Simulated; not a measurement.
# Cl2H2Ca2, a composed functional: a self-consistent calculation at fixed positions

Program: an electronic-structure code (development build), plane waves with its own PAW datasets. The cell is strained, with displaced atoms. It was generated, and needn't be a real material.

## Input

Lengths are in Å, energies in eV and positions fractional. Keys for the starting density, mixing and convergence are left out.

```yaml
crystal:
  lattice:
    - [3.801894, -0.009195, 0.005845]
    - [-0.009195, 3.816174, 0.014064]
    - [0.010396, 0.025015, 6.829302]
  atoms:
    - { symbol: Cl, position: [0.268495, 0.24986, 0.678129] }
    - { symbol: Cl, position: [0.800697, 0.804099, 0.333129] }
    - { symbol: H, position: [0.707205, 0.154538, 0.988293] }
    - { symbol: H, position: [0.238454, 0.802604, 0.984392] }
    - { symbol: Ca, position: [0.266619, 0.229424, 0.17788] }
    - { symbol: Ca, position: [0.632264, 0.765864, 0.782832] }
kpoints:
  mp_grid: { grid: [5, 5, 3], shift: [0.0, 0.0, 0.5] }
magnetization:
  spin_polarized: false
scf:
  occupations: { method: fermi_dirac }
  lower_state_search: "off"
hamiltonian:
  pseudopotentials: { kind: paw }
  xc: { exchange: rpw86, correlation: pbe }
basis:
  ecutwfc: 420
```

## Result

- Free energy: -5901.7382 eV per cell, -983.6230 eV per atom (its zero depends on the PAW datasets)
- Energy extrapolated to zero smearing: -5901.7382 eV per cell
- Valence electrons: 36
- k-points at the start of the run: 38
- Spin: not polarised

Electrons near each atom are the smooth valence density's integral over a sphere (radii in Å: Cl 1.28, H 0.66, Ca 1.40). The spheres may overlap, only waves up to 11 Å⁻¹ are summed, and the values aren't ionic charges.

| Atom | Electrons |
|---|---|
| Cl 1 | 6.35 |
| Cl 2 | 6.28 |
| H 3 | 0.70 |
| H 4 | 0.70 |
| Ca 5 | 8.49 |
| Ca 6 | 8.66 |

Long-wave Fourier components of the smooth valence density, as its integral over the cell times exp(-iG·r), in electrons:

| h k l | d, Å | Re | Im |
|---|---|---|---|
| 0 0 1 | 6.829 | 1.82 | 1.08 |
| 0 1 0 | 3.816 | 3.95 | -0.12 |
| 1 0 0 | 3.802 | -4.51 | -1.91 |
| 0 0 2 | 3.415 | -12.4 | -1.77 |
| 0 1 1 | 3.342 | -3.83 | -2.69 |
| 1 0 1 | 3.326 | -4.59 | -6.99 |
| 0 1 -1 | 3.321 | 4.99 | -0.19 |
| 1 0 -1 | 3.317 | 1.12 | 3.14 |
| 1 -1 0 | 2.700 | 13.0 | 2.29 |
| 1 1 0 | 2.687 | -13.3 | -0.60 |
| 0 1 2 | 2.554 | -10.8 | -0.39 |
| 1 0 2 | 2.544 | -6.55 | 0.14 |
| 1 0 -2 | 2.537 | 12.4 | -0.03 |
| 0 1 -2 | 2.535 | 9.36 | -1.56 |

This state isn't known to be the ground state.
